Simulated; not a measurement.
# VCl2, B3LYP: a self-consistent calculation at fixed positions

Program: an electronic-structure code (development build), plane waves with its own PAW datasets. The cell is strained, with displaced atoms. It was generated, and needn't be a real material.

## Input

Lengths are in Å, energies in eV and positions fractional. Keys for the starting density, mixing and convergence are left out.

```yaml
crystal:
  lattice:
    - [1.786958, 3.121944, -0.072133]
    - [-1.857647, 3.162756, 0.005012]
    - [-0.124932, -0.062757, 5.862894]
  atoms:
    - { symbol: V, position: [0.058325, 0.995336, 0.019109], spin: 2.0 }
    - { symbol: Cl, position: [0.289572, 0.329152, 0.253161] }
    - { symbol: Cl, position: [0.635631, 0.757191, 0.715295] }
kpoints:
  mp_grid: { grid: [6, 6, 3], shift: [0, 0, 0] }
magnetization:
  spin_polarized: true
scf:
  occupations: { method: fermi_dirac }
hamiltonian:
  pseudopotentials: { kind: paw }
  xc: b3lyp
basis:
  ecutwfc: 420
```

## Result

- Free energy: -5091.3698 eV per cell, -1697.1233 eV per atom (its zero depends on the PAW datasets)
- Energy extrapolated to zero smearing: -5091.3698 eV per cell
- Valence electrons: 27
- k-points at the start of the run: 56
- Spin: collinear
- Total spin moment of the cell: about 3.0 μB

Electrons near each atom are the smooth valence density's integral over a sphere (radii in Å: V 1.40, Cl 1.28). The spheres may overlap, only waves up to 11 Å⁻¹ are summed, and the values aren't ionic charges. The spin moments are the program's own, from other spheres that don't overlap.

| Atom | Electrons | Spin moment, μB |
|---|---|---|
| V 1 | 11.85 | 2.36 |
| Cl 2 | 6.33 | 0.02 |
| Cl 3 | 6.22 | 0.01 |

Long-wave Fourier components of the smooth valence density, as the integral over the cell of the density times exp(-iG·r), in electrons:

| h k l | d, Å | Re | Im |
|---|---|---|---|
| 0 0 1 | 5.858 | 9.69 | -1.40 |
| 0 1 0 | 3.183 | 7.02 | 0.71 |
| 1 1 0 | 3.141 | 2.39 | -2.65 |
| 1 0 0 | 3.119 | 4.62 | -3.91 |
| 0 0 2 | 2.929 | 1.47 | -3.34 |
| 0 1 1 | 2.828 | 1.99 | 0.34 |
| 1 0 -1 | 2.809 | 13.6 | -1.16 |
| 1 1 -1 | 2.794 | 4.22 | -1.26 |
| 0 1 -1 | 2.766 | 13.6 | -1.03 |
| 1 1 1 | 2.743 | 11.4 | -3.16 |
| 1 0 1 | 2.700 | 2.12 | -5.33 |
| 1 0 -2 | 2.188 | 7.45 | -0.72 |
| 0 1 2 | 2.184 | 7.83 | -1.44 |
| 1 1 -2 | 2.166 | 9.50 | -1.37 |

This state isn't known to be the ground state.
